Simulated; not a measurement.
# RhNa, HSE06: a self-consistent calculation at fixed positions

Program: an electronic-structure code (development build), plane waves with its own PAW datasets. The cell is a known structure type with other elements put in, at an estimated volume. It was generated, and needn't be a real material.

## Input

Lengths are in Å, energies in eV and positions fractional. Keys for the starting density, mixing and convergence are left out.

```yaml
crystal:
  lattice:
    - [3.21656, 0.0, 0.0]
    - [0.0, 3.21656, 0.0]
    - [0.0, 0.0, 3.21656]
  atoms:
    - { symbol: Rh, position: [0.5, 0.5, 0.5] }
    - { symbol: Na, position: [0.0, 0.0, 0.0] }
kpoints:
  mp_grid: { grid: [4, 4, 4], shift: [0, 0, 0] }
magnetization:
  spin_polarized: false
scf:
  occupations: { method: fermi_dirac, width: 0.056 }
hamiltonian:
  pseudopotentials: { kind: paw }
  xc: hse06
basis:
  ecutwfc: 420
```

## Result

The hybrid ran on the mesh above. Its free energy and density were then corrected to a 6×6×6 mesh, by adding the change that a PBE run showed between the two meshes.

- Free energy: -7889.5940 eV per cell, -3944.7970 eV per atom (its zero depends on the PAW datasets)
- Valence electrons: 26
- k-points at the start of the run: 10
- Spin: not polarised

Electrons near each atom are the smooth valence density's integral over a sphere (radii in Å: Rh 1.40, Na 1.40). The spheres may overlap, only waves up to 11 Å⁻¹ are summed, and the values aren't ionic charges.

| Atom | Electrons |
|---|---|
| Rh 1 | 16.04 |
| Na 2 | 8.65 |

Long-wave Fourier components of the smooth valence density, as its integral over the cell times exp(-iG·r), in electrons:

| h k l | d, Å | Re | Im |
|---|---|---|---|
| 0 0 1 | 3.217 | -4.51 | 0.00 |
| 0 1 0 | 3.217 | -4.51 | 0.00 |
| 1 0 0 | 3.217 | -4.51 | 0.00 |
| 0 1 1 | 2.275 | 13.9 | 0.00 |
| 0 1 -1 | 2.275 | 13.9 | 0.00 |
| 1 0 1 | 2.275 | 13.9 | 0.00 |
| 1 0 -1 | 2.275 | 13.9 | 0.00 |
| 1 1 0 | 2.275 | 13.9 | 0.00 |
| 1 -1 0 | 2.275 | 13.9 | 0.00 |
| 1 1 1 | 1.857 | -0.95 | 0.00 |
| 1 1 -1 | 1.857 | -0.95 | 0.00 |
| 1 -1 1 | 1.857 | -0.95 | 0.00 |
| 1 -1 -1 | 1.857 | -0.95 | 0.00 |
| 0 0 2 | 1.608 | 8.83 | 0.00 |

This state isn't known to be the ground state.
